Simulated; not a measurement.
# Cs2Au2S2, r2SCAN: a self-consistent calculation at fixed positions

Program: an electronic-structure code (development build), plane waves with its own PAW datasets. The cell is a known structure type with other elements put in, at an estimated volume. It was generated, and needn't be a real material.

## Input

Lengths are in Å, energies in eV and positions fractional. Keys for the starting density, mixing and convergence are left out.

```yaml
crystal:
  lattice:
    - [3.510087, 4.225332, 0.0]
    - [3.510087, -4.225332, 0.0]
    - [0.0, 0.0, -6.723299]
  atoms:
    - { symbol: Cs, position: [0.3721, 0.6279, 0.75] }
    - { symbol: Cs, position: [0.6279, 0.3721, 0.25] }
    - { symbol: Au, position: [0.0, 0.0, 0.0] }
    - { symbol: Au, position: [0.0, 0.0, 0.5] }
    - { symbol: S, position: [0.8036, 0.1964, 0.75] }
    - { symbol: S, position: [0.1964, 0.8036, 0.25] }
kpoints:
  mp_grid: { grid: [4, 4, 3], shift: [0.0, 0.0, 0.5] }
magnetization:
  spin_polarized: false
scf:
  occupations: { method: fermi_dirac }
  lower_state_search: "off"
hamiltonian:
  pseudopotentials: { kind: paw }
  xc: r2scan
basis:
  ecutwfc: 500
```

## Result

- Free energy: -39515.9311 eV per cell, -6585.9885 eV per atom (its zero depends on the PAW datasets)
- Energy extrapolated to zero smearing: -39515.9311 eV per cell
- Valence electrons: 68
- k-points at the start of the run: 14
- Spin: not polarised

Electrons near each atom are the smooth valence density's integral over a sphere (radii in Å: Cs 1.40, Au 1.40, S 1.32). The spheres may overlap, only waves up to 11 Å⁻¹ are summed, and the values aren't ionic charges.

| Atom | Electrons |
|---|---|
| Cs 1 | 6.69 |
| Cs 2 | 6.69 |
| Au 3 | 17.91 |
| Au 4 | 17.91 |
| S 5 | 5.40 |
| S 6 | 5.40 |

Long-wave Fourier components of the smooth valence density, as its integral over the cell times exp(-iG·r), in electrons:

| h k l | d, Å | Re | Im |
|---|---|---|---|
| 0 1 0 | 5.400 | 27.1 | 0.00 |
| 1 0 0 | 5.400 | 27.1 | 0.00 |
| 1 -1 0 | 4.225 | 22.6 | 0.00 |
| 0 1 1 | 4.210 | 0.52 | 0.00 |
| 0 1 -1 | 4.210 | -0.52 | 0.00 |
| 1 0 1 | 4.210 | -0.52 | 0.00 |
| 1 0 -1 | 4.210 | 0.52 | 0.00 |
| 1 -1 1 | 3.578 | -12.2 | 0.00 |
| 1 -1 -1 | 3.578 | 12.2 | 0.00 |
| 1 1 0 | 3.510 | 40.6 | 0.00 |
| 0 0 2 | 3.362 | 11.9 | 0.00 |
| 0 1 2 | 2.854 | 24.7 | 0.00 |
| 0 1 -2 | 2.854 | 24.7 | 0.00 |
| 1 0 2 | 2.854 | 24.7 | 0.00 |

This state isn't known to be the ground state.
